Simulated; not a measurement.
# Cu2Se4SnFe, r2SCAN: a self-consistent calculation at fixed positions

Program: an electronic-structure code (development build), plane waves with its own PAW datasets. The cell is a known structure type with other elements put in, then strained and with its atoms displaced. It was generated, and needn't be a real material.

## Input

Lengths are in Å, energies in eV and positions fractional. Keys for the starting density, mixing and convergence are left out.

```yaml
crystal:
  lattice:
    - [5.693432, -0.027163, 0.009426]
    - [-0.027163, 5.67414, 0.006198]
    - [0.009426, 0.006198, 5.638549]
  atoms:
    - { symbol: Cu, position: [0.988813, 0.543528, 0.507765] }
    - { symbol: Cu, position: [0.522139, 0.009028, 0.498551] }
    - { symbol: Se, position: [0.269657, 0.227569, 0.225988] }
    - { symbol: Se, position: [0.238313, 0.729213, 0.698947] }
    - { symbol: Se, position: [0.729602, 0.74316, 0.251771] }
    - { symbol: Se, position: [0.765999, 0.237448, 0.778006] }
    - { symbol: Sn, position: [0.98206, 0.959885, 0.036695] }
    - { symbol: Fe, position: [0.510308, 0.517153, 0.970596] }
kpoints:
  mp_grid: { grid: [3, 3, 3], shift: [0.5, 0.5, 0.0] }
magnetization:
  spin_polarized: false
scf:
  occupations: { method: gaussian, width: 0.2109 }
  lower_state_search: "off"
hamiltonian:
  pseudopotentials: { kind: paw }
  xc: r2scan
basis:
  ecutwfc: 500
```

## Result

- Free energy: -45698.2180 eV per cell, -5712.2773 eV per atom (its zero depends on the PAW datasets)
- Energy extrapolated to zero smearing: -45698.1535 eV per cell
- Valence electrons: 132
- k-points at the start of the run: 14
- Spin: not polarised

Electrons near each atom are the smooth valence density's integral over a sphere (radii in Å: Cu 1.40, Se 1.40, Sn 1.40, Fe 1.40). The spheres may overlap, only waves up to 11 Å⁻¹ are summed, and the values aren't ionic charges.

| Atom | Electrons |
|---|---|
| Cu 1 | 18.75 |
| Cu 2 | 18.50 |
| Se 3 | 15.08 |
| Se 4 | 15.32 |
| Se 5 | 15.42 |
| Se 6 | 15.17 |
| Sn 7 | 12.52 |
| Fe 8 | 15.41 |

Long-wave Fourier components of the smooth valence density, as its integral over the cell times exp(-iG·r), in electrons:

| h k l | d, Å | Re | Im |
|---|---|---|---|
| 1 0 0 | 5.693 | -3.79 | 5.76 |
| 0 1 0 | 5.674 | -1.77 | 8.10 |
| 0 0 1 | 5.638 | -9.51 | -0.04 |
| 1 -1 0 | 4.038 | -8.89 | -4.23 |
| 1 0 1 | 4.013 | -3.84 | 4.37 |
| 0 1 1 | 4.004 | -2.23 | -15.2 |
| 1 1 0 | 4.000 | -9.82 | 7.65 |
| 1 0 -1 | 4.000 | -3.44 | 1.09 |
| 0 1 -1 | 3.995 | -3.93 | -0.66 |
| 1 -1 1 | 3.284 | 47.8 | -42.0 |
| 1 -1 -1 | 3.282 | 57.3 | 47.7 |
| 1 1 1 | 3.268 | 42.7 | 38.5 |
| 1 1 -1 | 3.256 | 49.0 | -50.1 |
| 2 0 0 | 2.847 | 5.29 | -1.22 |

This state isn't known to be the ground state.
